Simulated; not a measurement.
# Nb4Co4Si4, PBE: a self-consistent calculation at fixed positions

Program: an electronic-structure code (development build), plane waves with its own PAW datasets. The cell is a slab in vacuum. It was generated, and needn't be a real material.

## Input

Lengths are in Å, energies in eV and positions fractional. Keys for the starting density, mixing and convergence are left out.

```yaml
crystal:
  lattice:
    - [3.758444, 0.0, 0.0]
    - [0.082385, 7.110312, 0.0]
    - [0.0, 0.0, 14.959889]
  atoms:
    - { symbol: Nb, position: [0.263306, 0.804973, 0.009333] }
    - { symbol: Nb, position: [0.732936, 0.318943, 0.201031] }
    - { symbol: Nb, position: [0.252316, 0.673143, 0.220457] }
    - { symbol: Nb, position: [0.74339, 0.187807, 0.405822] }
    - { symbol: Co, position: [0.239949, 0.429909, 0.060618] }
    - { symbol: Co, position: [0.744648, 0.951863, 0.149092] }
    - { symbol: Co, position: [0.221855, 0.062267, 0.268706] }
    - { symbol: Co, position: [0.74349, 0.551198, 0.357474] }
    - { symbol: Si, position: [0.222746, 0.127764, 0.111918] }
    - { symbol: Si, position: [0.740343, 0.62854, 0.094423] }
    - { symbol: Si, position: [0.258566, 0.374616, 0.323118] }
    - { symbol: Si, position: [0.724136, 0.873312, 0.310999] }
kpoints:
  mp_grid: { grid: [5, 3, 1], shift: [0.5, 0.0, 0.0] }
magnetization:
  spin_polarized: false
scf:
  occupations: { method: fermi_dirac }
  lower_state_search: "off"
hamiltonian:
  pseudopotentials: { kind: paw }
  xc: pbe
basis:
  ecutwfc: 420
```

## Result

- Free energy: -41254.3962 eV per cell, -3437.8663 eV per atom (its zero depends on the PAW datasets)
- Energy extrapolated to zero smearing: -41254.1366 eV per cell
- Valence electrons: 136
- k-points at the start of the run: 8
- Spin: not polarised

Electrons near each atom are the smooth valence density's integral over a sphere (radii in Å: Nb 1.40, Co 1.39, Si 1.40). The spheres may overlap, only waves up to 11 Å⁻¹ are summed, and the values aren't ionic charges.

| Atom | Electrons |
|---|---|
| Nb 1 | 11.18 |
| Nb 2 | 11.32 |
| Nb 3 | 11.26 |
| Nb 4 | 11.22 |
| Co 5 | 16.68 |
| Co 6 | 16.95 |
| Co 7 | 17.00 |
| Co 8 | 16.76 |
| Si 9 | 3.72 |
| Si 10 | 3.78 |
| Si 11 | 3.93 |
| Si 12 | 3.58 |

Long-wave Fourier components of the smooth valence density, as its integral over the cell times exp(-iG·r), in electrons:

| h k l | d, Å | Re | Im |
|---|---|---|---|
| 0 0 1 | 14.960 | 24.3 | -93.3 |
| 0 0 2 | 7.480 | -19.4 | -9.99 |
| 0 1 0 | 7.110 | -1.64 | -3.15 |
| 0 1 1 | 6.422 | -4.62 | 8.80 |
| 0 1 -1 | 6.422 | 7.16 | 14.9 |
| 0 1 2 | 5.154 | -8.19 | -4.23 |
| 0 1 -2 | 5.154 | -17.3 | 12.2 |
| 0 0 3 | 4.987 | 12.7 | -11.6 |
| 0 1 3 | 4.083 | -22.9 | 21.1 |
| 0 1 -3 | 4.083 | -12.1 | -11.8 |
| 1 0 0 | 3.758 | 0.03 | 0.22 |
| 0 0 4 | 3.740 | -3.51 | -6.57 |
| 1 0 1 | 3.645 | 7.00 | -25.3 |
| 1 0 -1 | 3.645 | -6.60 | -24.3 |

This state isn't known to be the ground state.
